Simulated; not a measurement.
# Au6Sn8Mo2, a composed functional: a self-consistent calculation at fixed positions

Program: an electronic-structure code (development build), plane waves with its own PAW datasets. The cell is a known structure type with other elements put in, then strained and with its atoms displaced. It was generated, and needn't be a real material.

## Input

Lengths are in Å, energies in eV and positions fractional. Keys for the starting density, mixing and convergence are left out.

```yaml
crystal:
  lattice:
    - [4.531998, 0.006402, 0.007257]
    - [-2.260455, 3.985084, -0.022773]
    - [0.033279, -0.101365, 20.939231]
  atoms:
    - { symbol: Au, position: [0.319973, 0.651985, 0.345639] }
    - { symbol: Au, position: [0.663856, 0.321249, 0.847768] }
    - { symbol: Sn, position: [0.990544, 0.991935, 0.031372] }
    - { symbol: Sn, position: [0.000623, 0.007878, 0.525896] }
    - { symbol: Au, position: [0.995142, 0.004362, 0.161433] }
    - { symbol: Au, position: [0.991952, 0.971045, 0.663278] }
    - { symbol: Au, position: [0.344218, 0.659301, 0.487898] }
    - { symbol: Au, position: [0.652176, 0.325546, 0.981] }
    - { symbol: Sn, position: [0.676899, 0.338799, 0.410611] }
    - { symbol: Sn, position: [0.331063, 0.679624, 0.912127] }
    - { symbol: Sn, position: [0.012572, 0.002984, 0.294508] }
    - { symbol: Sn, position: [0.006913, 0.003319, 0.793625] }
    - { symbol: Sn, position: [0.648774, 0.322663, 0.124911] }
    - { symbol: Sn, position: [0.341199, 0.675476, 0.623728] }
    - { symbol: Mo, position: [0.328138, 0.647811, 0.206698] }
    - { symbol: Mo, position: [0.682572, 0.344552, 0.709132] }
kpoints:
  mp_grid: { grid: [5, 5, 1], shift: [0.0, 0.5, 0.5] }
magnetization:
  spin_polarized: false
scf:
  occupations: { method: fermi_dirac }
  lower_state_search: "off"
hamiltonian:
  pseudopotentials: { kind: paw }
  xc: { exchange: rpbe, correlation: none }
basis:
  ecutwfc: 420
```

## Result

- Free energy: -135664.3304 eV per cell, -8479.0206 eV per atom (its zero depends on the PAW datasets)
- Energy extrapolated to zero smearing: -135664.0653 eV per cell
- Valence electrons: 254
- k-points at the start of the run: 13
- Spin: not polarised

Electrons near each atom are the smooth valence density's integral over a sphere (radii in Å: Au 1.40, Sn 1.40, Mo 1.40). The spheres may overlap, only waves up to 11 Å⁻¹ are summed, and the values aren't ionic charges.

| Atom | Electrons |
|---|---|
| Au 1 | 17.90 |
| Au 2 | 17.91 |
| Sn 3 | 12.24 |
| Sn 4 | 12.26 |
| Au 5 | 18.12 |
| Au 6 | 18.10 |
| Au 7 | 17.94 |
| Au 8 | 17.91 |
| Sn 9 | 12.14 |
| Sn 10 | 12.15 |
| Sn 11 | 12.22 |
| Sn 12 | 12.23 |
| Sn 13 | 12.31 |
| Sn 14 | 12.30 |
| Mo 15 | 12.40 |
| Mo 16 | 12.39 |

Long-wave Fourier components of the smooth valence density, as its integral over the cell times exp(-iG·r), in electrons:

| h k l | d, Å | Re | Im |
|---|---|---|---|
| 0 0 1 | 20.938 | 0.35 | 0.21 |
| 0 0 2 | 10.469 | -2.19 | -2.71 |
| 0 0 3 | 6.979 | -1.18 | 0.80 |
| 0 0 4 | 5.235 | -11.9 | 19.0 |
| 0 0 5 | 4.188 | -4.04 | 3.69 |
| 0 1 0 | 3.988 | 9.62 | 0.12 |
| 1 0 0 | 3.945 | 9.33 | -0.21 |
| 1 -1 0 | 3.936 | 11.0 | -0.46 |
| 0 1 -1 | 3.925 | -10.5 | -34.6 |
| 0 1 1 | 3.911 | 16.8 | -30.6 |
| 1 0 -1 | 3.878 | 17.2 | 30.8 |
| 1 0 1 | 3.876 | -21.1 | 29.2 |
| 1 -1 1 | 3.873 | 18.3 | -34.5 |
| 1 -1 -1 | 3.863 | -20.8 | -29.0 |

This state isn't known to be the ground state.
